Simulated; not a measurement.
# Be2Li2P2, a composed functional: a self-consistent calculation at fixed positions

Program: an electronic-structure code (development build), plane waves with its own PAW datasets. The cell matches entry 9008325 of the Crystallography Open Database, at 1.047 times its volume per atom.

## Input

Lengths are in Å, energies in eV and positions fractional. Keys for the starting density, mixing and convergence are left out.

```yaml
crystal:
  lattice:
    - [3.67327, 0.0, 0.0]
    - [0.0, 3.67327, 0.0]
    - [0.0, 0.0, 6.125841]
  atoms:
    - { symbol: Be, position: [0.0, 0.0, 0.0] }
    - { symbol: Be, position: [0.5, 0.5, 0.0] }
    - { symbol: Li, position: [0.5, 0.0, 0.659] }
    - { symbol: Li, position: [0.0, 0.5, 0.341] }
    - { symbol: P, position: [0.5, 0.0, 0.219] }
    - { symbol: P, position: [0.0, 0.5, 0.781] }
kpoints:
  mp_grid: { grid: [5, 5, 3], shift: [0.5, 0.5, 0.0] }
magnetization:
  spin_polarized: false
scf:
  occupations: { method: fermi_dirac }
  lower_state_search: "off"
hamiltonian:
  pseudopotentials: { kind: paw }
  xc:
    exchange: { pbe: { weight: 1.0, kappa: 0.665, mu: 0.1538 } }
    correlation: pbe
basis:
  ecutwfc: 420
```

## Result

- Free energy: -2076.8517 eV per cell, -346.1420 eV per atom (its zero depends on the PAW datasets)
- Energy extrapolated to zero smearing: -2076.8517 eV per cell
- Valence electrons: 20
- k-points at the start of the run: 12
- Spin: not polarised

Electrons near each atom are the smooth valence density's integral over a sphere (radii in Å: Be 1.31, Li 1.40, P 1.39). The spheres may overlap, only waves up to 11 Å⁻¹ are summed, and the values aren't ionic charges.

| Atom | Electrons |
|---|---|
| Be 1 | 2.08 |
| Be 2 | 2.08 |
| Li 3 | 2.70 |
| Li 4 | 2.70 |
| P 5 | 4.66 |
| P 6 | 4.66 |

Long-wave Fourier components of the smooth valence density, as its integral over the cell times exp(-iG·r), in electrons:

| h k l | d, Å | Re | Im |
|---|---|---|---|
| 0 0 1 | 6.126 | 1.75 | 0.00 |
| 0 1 1 | 3.150 | 0.00 | -0.80 |
| 0 1 -1 | 3.150 | 0.00 | 0.80 |
| 1 0 1 | 3.150 | 0.00 | 0.80 |
| 1 0 -1 | 3.150 | 0.00 | -0.80 |
| 0 0 2 | 3.063 | -3.92 | 0.00 |
| 1 1 0 | 2.597 | -5.17 | 0.00 |
| 1 -1 0 | 2.597 | -5.17 | 0.00 |
| 1 1 1 | 2.391 | 1.88 | 0.00 |
| 1 1 -1 | 2.391 | 1.88 | 0.00 |
| 1 -1 1 | 2.391 | 1.88 | 0.00 |
| 1 -1 -1 | 2.391 | 1.88 | 0.00 |
| 0 1 2 | 2.352 | 0.00 | -3.62 |
| 0 1 -2 | 2.352 | 0.00 | 3.62 |

This state isn't known to be the ground state.
